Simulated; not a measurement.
# Zr2Zn4, a composed functional: a self-consistent calculation at fixed positions

Program: an electronic-structure code (development build), plane waves with its own PAW datasets. The cell is a known structure type with other elements put in, at an estimated volume. It was generated, and needn't be a real material.

## Input

Lengths are in Å, energies in eV and positions fractional. Keys for the starting density, mixing and convergence are left out.

```yaml
crystal:
  lattice:
    - [0.0, 3.636369, 3.636369]
    - [3.636369, 0.0, 3.636369]
    - [3.636369, 3.636369, 0.0]
  atoms:
    - { symbol: Zr, position: [0.0, 0.0, 0.0] }
    - { symbol: Zr, position: [0.25, 0.25, 0.25] }
    - { symbol: Zn, position: [0.625, 0.625, 0.625] }
    - { symbol: Zn, position: [0.125, 0.625, 0.625] }
    - { symbol: Zn, position: [0.625, 0.625, 0.125] }
    - { symbol: Zn, position: [0.625, 0.125, 0.625] }
kpoints:
  mp_grid: { grid: [4, 4, 4], shift: [0.0, 0.0, 0.0] }
magnetization:
  spin_polarized: false
scf:
  occupations: { method: fermi_dirac }
  lower_state_search: "off"
hamiltonian:
  pseudopotentials: { kind: paw }
  xc: { exchange: { rpw86: 0.5, rpbe: 0.5 }, correlation: lda }
basis:
  ecutwfc: 420
```

## Result

- Free energy: -21981.9385 eV per cell, -3663.6564 eV per atom (its zero depends on the PAW datasets)
- Energy extrapolated to zero smearing: -21981.8302 eV per cell
- Valence electrons: 72
- k-points at the start of the run: 8
- Spin: not polarised

Electrons near each atom are the smooth valence density's integral over a sphere (radii in Å: Zr 1.40, Zn 1.40). The spheres may overlap, only waves up to 11 Å⁻¹ are summed, and the values aren't ionic charges.

| Atom | Electrons |
|---|---|
| Zr 1 | 10.14 |
| Zr 2 | 10.14 |
| Zn 3 | 11.64 |
| Zn 4 | 11.64 |
| Zn 5 | 11.64 |
| Zn 6 | 11.64 |

Long-wave Fourier components of the smooth valence density, as its integral over the cell times exp(-iG·r), in electrons:

| h k l | d, Å | Re | Im |
|---|---|---|---|
| 0 0 1 | 4.199 | -5.80 | 5.80 |
| 0 1 0 | 4.199 | -5.80 | 5.80 |
| 1 0 0 | 4.199 | -5.80 | 5.80 |
| 1 1 1 | 4.199 | -5.80 | -5.80 |
| 0 1 -1 | 2.571 | 9.60 | 0.00 |
| 1 0 -1 | 2.571 | 9.60 | 0.00 |
| 1 1 2 | 2.571 | 9.60 | 0.00 |
| 1 -1 0 | 2.571 | 9.60 | 0.00 |
| 1 2 1 | 2.571 | 9.60 | 0.00 |
| 2 1 1 | 2.571 | 9.60 | 0.00 |
| 0 1 2 | 2.193 | 13.5 | 13.5 |
| 0 2 1 | 2.193 | 13.5 | 13.5 |
| 1 0 2 | 2.193 | 13.5 | 13.5 |
| 1 1 -1 | 2.193 | 13.5 | -13.5 |

This state isn't known to be the ground state.
